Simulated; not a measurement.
# Hg4Lu4, PBE: a self-consistent calculation at fixed positions

Program: an electronic-structure code (development build), plane waves with its own PAW datasets. The cell is strained, with displaced atoms. It was generated, and needn't be a real material.

## Input

Lengths are in Å, energies in eV and positions fractional. Keys for the starting density, mixing and convergence are left out.

```yaml
crystal:
  lattice:
    - [7.287331, -0.028786, 0.008055]
    - [-0.028786, 7.158434, -0.064]
    - [0.004028, -0.032, 3.647825]
  atoms:
    - { symbol: Hg, position: [0.991111, 0.000274, 0.981982] }
    - { symbol: Hg, position: [0.005883, 0.492386, 0.995918] }
    - { symbol: Hg, position: [0.500762, 0.004471, 0.004861] }
    - { symbol: Hg, position: [0.511073, 0.501764, 0.018664] }
    - { symbol: Lu, position: [0.244253, 0.263918, 0.49996] }
    - { symbol: Lu, position: [0.258205, 0.749856, 0.494634] }
    - { symbol: Lu, position: [0.751057, 0.245751, 0.491215] }
    - { symbol: Lu, position: [0.753196, 0.747526, 0.506566] }
kpoints:
  mp_grid: { grid: [3, 3, 5], shift: [0.5, 0.0, 0.5] }
magnetization:
  spin_polarized: false
scf:
  occupations: { method: cold, width: 0.1345 }
  lower_state_search: "off"
hamiltonian:
  pseudopotentials: { kind: paw }
  xc: pbe
basis:
  ecutwfc: 420
```

## Result

- Free energy: -114187.0311 eV per cell, -14273.3789 eV per atom (its zero depends on the PAW datasets)
- Energy extrapolated to zero smearing: -114187.0329 eV per cell
- Valence electrons: 180
- k-points at the start of the run: 23
- Spin: not polarised

Electrons near each atom are the smooth valence density's integral over a sphere (radii in Å: Hg 1.40, Lu 1.40). The spheres may overlap, only waves up to 11 Å⁻¹ are summed, and the values aren't ionic charges.

| Atom | Electrons |
|---|---|
| Hg 1 | 18.74 |
| Hg 2 | 18.77 |
| Hg 3 | 18.74 |
| Hg 4 | 18.76 |
| Lu 5 | 22.79 |
| Lu 6 | 22.77 |
| Lu 7 | 22.80 |
| Lu 8 | 22.79 |

Long-wave Fourier components of the smooth valence density, as its integral over the cell times exp(-iG·r), in electrons:

| h k l | d, Å | Re | Im |
|---|---|---|---|
| 1 0 0 | 7.287 | 0.26 | 1.76 |
| 0 1 0 | 7.157 | -1.76 | -1.13 |
| 1 -1 0 | 5.127 | -0.13 | 4.74 |
| 1 1 0 | 5.086 | -0.07 | 0.47 |
| 0 0 1 | 3.647 | -18.3 | -1.04 |
| 2 0 0 | 3.644 | -18.2 | 0.00 |
| 0 2 0 | 3.579 | -17.9 | 1.85 |
| 0 1 -1 | 3.273 | 2.52 | -3.26 |
| 1 0 1 | 3.264 | -0.52 | 5.10 |
| 1 0 -1 | 3.259 | 0.13 | -2.65 |
| 2 -1 0 | 3.257 | 5.13 | 5.21 |
| 2 1 0 | 3.237 | -2.16 | 3.42 |
| 0 1 1 | 3.227 | 0.29 | 1.33 |
| 1 -2 0 | 3.222 | -4.88 | -1.41 |

This state isn't known to be the ground state.
